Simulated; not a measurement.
# B3HfCa4N6, r2SCAN: a self-consistent calculation at fixed positions

Program: an electronic-structure code (development build), plane waves with its own PAW datasets. The cell is a known structure type with other elements put in, at an estimated volume, with no exact symmetry. It was generated, and needn't be a real material.

## Input

Lengths are in Å, energies in eV and positions fractional. Keys for the starting density, mixing and convergence are left out.

```yaml
crystal:
  lattice:
    - [-3.59357524, 3.71466309, 3.64560954]
    - [3.61452106, -3.63631948, 3.58821175]
    - [3.56773643, 3.61048067, -3.56726593]
  atoms:
    - { symbol: B, position: [0.003501, 0.523383, 0.529613] }
    - { symbol: B, position: [0.508547, 0.013163, 0.498316] }
    - { symbol: B, position: [0.485921, 0.469138, 0.970432] }
    - { symbol: Hf, position: [0.982212, 0.976771, 0.984982] }
    - { symbol: Ca, position: [0.523962, 0.52724, 0.517966] }
    - { symbol: Ca, position: [0.485023, 0.96199, 0.993268] }
    - { symbol: Ca, position: [0.025504, 0.025799, 0.501782] }
    - { symbol: Ca, position: [0.969159, 0.490592, 0.990108] }
    - { symbol: "N", position: [0.984491, 0.354646, 0.344759] }
    - { symbol: "N", position: [0.283096, 0.969571, 0.284262] }
    - { symbol: "N", position: [0.026593, 0.705443, 0.716004] }
    - { symbol: "N", position: [0.715567, 0.000925, 0.714425] }
    - { symbol: "N", position: [0.314143, 0.322709, 0.023886] }
    - { symbol: "N", position: [0.706714, 0.708248, 0.023353] }
kpoints:
  mp_grid: { grid: [4, 4, 4], shift: [0.0, 0.5, 0.0] }
magnetization:
  spin_polarized: false
scf:
  occupations: { method: fermi_dirac }
  lower_state_search: "off"
hamiltonian:
  pseudopotentials: { kind: paw }
  xc: r2scan
basis:
  ecutwfc: 500
```

## Result

- Free energy: -25812.6309 eV per cell, -1843.7594 eV per atom (its zero depends on the PAW datasets)
- Energy extrapolated to zero smearing: -25812.5800 eV per cell
- Valence electrons: 105
- k-points at the start of the run: 32
- Spin: not polarised

Electrons near each atom are the smooth valence density's integral over a sphere (radii in Å: B 1.15, Hf 1.40, Ca 1.40, N 1.02). The spheres may overlap, only waves up to 11 Å⁻¹ are summed, and the values aren't ionic charges.

| Atom | Electrons |
|---|---|
| B 1 | 5.33 |
| B 2 | 3.30 |
| B 3 | 3.82 |
| Hf 4 | 24.45 |
| Ca 5 | 8.54 |
| Ca 6 | 8.55 |
| Ca 7 | 8.54 |
| Ca 8 | 8.57 |
| N 9 | 5.27 |
| N 10 | 5.03 |
| N 11 | 5.39 |
| N 12 | 5.00 |
| N 13 | 5.09 |
| N 14 | 5.08 |

Long-wave Fourier components of the smooth valence density, as its integral over the cell times exp(-iG·r), in electrons:

| h k l | d, Å | Re | Im |
|---|---|---|---|
| 1 0 0 | 5.202 | 23.9 | 2.94 |
| 1 -1 0 | 5.146 | 21.4 | -1.43 |
| 0 1 0 | 5.111 | 21.4 | 6.15 |
| 0 0 1 | 5.109 | 23.4 | 4.08 |
| 0 1 -1 | 5.091 | 22.8 | 3.36 |
| 1 0 -1 | 5.081 | 21.5 | 0.71 |
| 1 -1 1 | 3.662 | 7.58 | 0.76 |
| 1 1 -1 | 3.616 | 8.67 | 3.91 |
| 1 -1 -1 | 3.591 | 9.75 | -3.50 |
| 2 -1 0 | 3.000 | 3.18 | -0.99 |
| 1 0 1 | 2.991 | 4.92 | 4.36 |
| 1 1 0 | 2.979 | 6.96 | -0.12 |
| 2 0 -1 | 2.974 | 4.62 | 6.89 |
| 1 -2 1 | 2.963 | 3.65 | 1.43 |

This state isn't known to be the ground state.
